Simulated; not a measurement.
# MgCl2O2H4, PBE: a self-consistent calculation at fixed positions

Program: an electronic-structure code (development build), plane waves with its own PAW datasets. The cell is a slab in vacuum. It was generated, and needn't be a real material.

## Input

Lengths are in Å, energies in eV and positions fractional. Keys for the starting density, mixing and convergence are left out.

```yaml
crystal:
  lattice:
    - [5.821694, 0.0, 0.0]
    - [-0.861483, 5.688906, 0.0]
    - [0.0, 0.0, 19.40484838]
  atoms:
    - { symbol: Mg, position: [0.004915, 0.000419, 0.41464215] }
    - { symbol: Cl, position: [0.276634, 0.274544, 0.49908278] }
    - { symbol: Cl, position: [0.808822, 0.799934, 0.52104786] }
    - { symbol: O, position: [0.24445, 0.762295, 0.41351394] }
    - { symbol: O, position: [0.762284, 0.244496, 0.41562574] }
    - { symbol: H, position: [0.490712, 0.834712, 0.58612356] }
    - { symbol: H, position: [0.242481, 0.584102, 0.43298468] }
    - { symbol: H, position: [0.58786, 0.240037, 0.43338663] }
    - { symbol: H, position: [0.838493, 0.490671, 0.58648606] }
kpoints:
  mp_grid: { grid: [3, 3, 1], shift: [0.5, 0.0, 0.0] }
magnetization:
  spin_polarized: false
scf:
  occupations: { method: fermi_dirac }
hamiltonian:
  pseudopotentials: { kind: paw }
  xc: pbe
basis:
  ecutwfc: 420
```

## Result

- Free energy: -5275.9249 eV per cell, -586.2139 eV per atom (its zero depends on the PAW datasets)
- Energy extrapolated to zero smearing: -5275.7903 eV per cell
- Valence electrons: 40
- k-points at the start of the run: 5
- Spin: not polarised

Electrons near each atom are the smooth valence density's integral over a sphere (radii in Å: Mg 1.40, Cl 1.28, O 0.95, H 0.66). The spheres may overlap, only waves up to 11 Å⁻¹ are summed, and the values aren't ionic charges.

| Atom | Electrons |
|---|---|
| Mg 1 | 8.84 |
| Cl 2 | 6.12 |
| Cl 3 | 5.95 |
| O 4 | 5.59 |
| O 5 | 5.60 |
| H 6 | 0.37 |
| H 7 | 0.78 |
| H 8 | 0.82 |
| H 9 | 0.37 |

Long-wave Fourier components of the smooth valence density, as its integral over the cell times exp(-iG·r), in electrons:

| h k l | d, Å | Re | Im |
|---|---|---|---|
| 0 0 1 | 19.405 | -36.0 | -10.1 |
| 0 0 2 | 9.702 | 25.3 | 16.8 |
| 0 0 3 | 6.468 | -11.5 | -18.1 |
| 1 0 0 | 5.756 | 9.22 | -0.47 |
| 0 1 0 | 5.689 | 8.98 | -0.12 |
| 1 0 1 | 5.518 | -9.35 | -3.69 |
| 1 0 -1 | 5.518 | -6.65 | 4.69 |
| 0 1 1 | 5.459 | -8.89 | -3.96 |
| 0 1 -1 | 5.459 | -6.65 | 4.49 |
| 1 0 2 | 4.950 | 7.12 | 6.46 |
| 1 0 -2 | 4.950 | 2.36 | -7.60 |
| 0 1 2 | 4.907 | 6.60 | 6.46 |
| 0 1 -2 | 4.907 | 2.46 | -7.73 |
| 0 0 4 | 4.851 | -1.23 | 13.9 |

This state isn't known to be the ground state.
